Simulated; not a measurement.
# MnRh2Li, PBE: a self-consistent calculation at fixed positions

Program: an electronic-structure code (development build), plane waves with its own PAW datasets. The cell is a known structure type with other elements put in, then strained and with its atoms displaced. It was generated, and needn't be a real material.

## Input

Lengths are in Å, energies in eV and positions fractional. Keys for the starting density, mixing and convergence are left out.

```yaml
crystal:
  lattice:
    - [-0.02459, 2.775515, 2.832951]
    - [2.887669, -0.135869, 2.94423]
    - [2.815694, 2.81482, -0.063895]
  atoms:
    - { symbol: Mn, position: [0.008873, 0.998256, 0.9966] }
    - { symbol: Rh, position: [0.256427, 0.256157, 0.24864] }
    - { symbol: Rh, position: [0.751527, 0.741458, 0.748704] }
    - { symbol: Li, position: [0.493531, 0.50598, 0.498444] }
kpoints:
  mp_grid: { grid: [6, 5, 5], shift: [0.0, 0.5, 0.5] }
magnetization:
  spin_polarized: false
scf:
  occupations: { method: fermi_dirac }
  lower_state_search: "off"
hamiltonian:
  pseudopotentials: { kind: paw }
  xc: pbe
basis:
  ecutwfc: 420
```

## Result

- Free energy: -16909.2080 eV per cell, -4227.3020 eV per atom (its zero depends on the PAW datasets)
- Energy extrapolated to zero smearing: -16909.0923 eV per cell
- Valence electrons: 52
- k-points at the start of the run: 76
- Spin: not polarised

Electrons near each atom are the smooth valence density's integral over a sphere (radii in Å: Mn 1.40, Rh 1.40, Li 1.40). The spheres may overlap, only waves up to 11 Å⁻¹ are summed, and the values aren't ionic charges.

| Atom | Electrons |
|---|---|
| Mn 1 | 15.03 |
| Rh 2 | 16.44 |
| Rh 3 | 16.44 |
| Li 4 | 3.77 |

Long-wave Fourier components of the smooth valence density, as its integral over the cell times exp(-iG·r), in electrons:

| h k l | d, Å | Re | Im |
|---|---|---|---|
| 0 1 0 | 3.450 | 8.06 | 0.19 |
| 0 0 1 | 3.337 | 9.00 | 0.22 |
| 1 0 0 | 3.279 | 8.54 | -0.69 |
| 1 1 1 | 3.240 | 10.2 | -0.29 |
| 1 1 0 | 2.916 | -8.72 | -0.09 |
| 0 1 1 | 2.862 | -8.54 | -0.05 |
| 1 0 1 | 2.858 | -8.55 | 0.09 |
| 0 1 -1 | 2.106 | 23.7 | -0.17 |
| 1 2 1 | 2.058 | 22.9 | -0.16 |
| 1 -1 0 | 2.057 | 23.0 | -0.84 |
| 1 0 -1 | 2.028 | 22.5 | -0.99 |
| 1 1 2 | 1.990 | 22.0 | 0.01 |
| 2 1 1 | 1.982 | 21.8 | -0.95 |
| 1 2 0 | 1.796 | 6.35 | -0.19 |

This state isn't known to be the ground state.
